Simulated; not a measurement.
# NdIr3, PBE: a self-consistent calculation at fixed positions

Program: an electronic-structure code (development build), plane waves with its own PAW datasets. The cell is a known structure type with other elements put in, then strained and with its atoms displaced. It was generated, and needn't be a real material.

## Input

Lengths are in Å, energies in eV and positions fractional. Keys for the starting density, mixing and convergence are left out.

```yaml
crystal:
  lattice:
    - [4.317632, 0.020668, -0.084032]
    - [0.020668, 4.233449, 0.004173]
    - [-0.084032, 0.004173, 4.195992]
  atoms:
    - { symbol: Nd, position: [0.998826, 0.994829, 0.01471] }
    - { symbol: Ir, position: [0.012138, 0.500572, 0.51072] }
    - { symbol: Ir, position: [0.507801, 0.008042, 0.497223] }
    - { symbol: Ir, position: [0.514068, 0.488076, 0.988267] }
kpoints:
  mp_grid: { grid: [4, 4, 4], shift: [0.5, 0.0, 0.0] }
magnetization:
  spin_polarized: false
scf:
  occupations: { method: fermi_dirac }
  lower_state_search: "off"
hamiltonian:
  pseudopotentials: { kind: paw }
  xc: pbe
basis:
  ecutwfc: 420
```

## Result

- Free energy: -43136.5880 eV per cell, -10784.1470 eV per atom (its zero depends on the PAW datasets)
- Energy extrapolated to zero smearing: -43136.3421 eV per cell
- Valence electrons: 65
- k-points at the start of the run: 32
- Spin: not polarised

Electrons near each atom are the smooth valence density's integral over a sphere (radii in Å: Nd 1.40, Ir 1.40). The spheres may overlap, only waves up to 11 Å⁻¹ are summed, and the values aren't ionic charges.

| Atom | Electrons |
|---|---|
| Nd 1 | 11.71 |
| Ir 2 | 15.73 |
| Ir 3 | 15.72 |
| Ir 4 | 15.72 |

Long-wave Fourier components of the smooth valence density, as the integral over the cell of the density times exp(-iG·r), in electrons:

| h k l | d, Å | Re | Im |
|---|---|---|---|
| 1 0 0 | 4.315 | -3.55 | 0.87 |
| 0 1 0 | 4.233 | -3.55 | -1.26 |
| 0 0 1 | 4.194 | -3.61 | 0.72 |
| 1 0 -1 | 3.068 | -3.38 | 1.73 |
| 1 1 0 | 3.037 | -3.37 | 1.94 |
| 1 -1 0 | 3.007 | -3.55 | -1.07 |
| 0 1 1 | 2.983 | -3.33 | -2.24 |
| 0 1 -1 | 2.976 | -3.46 | 2.09 |
| 1 0 1 | 2.950 | -3.34 | 0.70 |
| 1 1 -1 | 2.491 | 28.7 | -1.09 |
| 1 -1 -1 | 2.478 | 28.4 | -1.71 |
| 1 1 1 | 2.429 | 27.6 | -1.54 |
| 1 -1 1 | 2.411 | 27.3 | -2.14 |
| 2 0 0 | 2.158 | 22.9 | -2.71 |

This state isn't known to be the ground state. Spin polarisation was switched off, and a magnetic state may lie much lower.
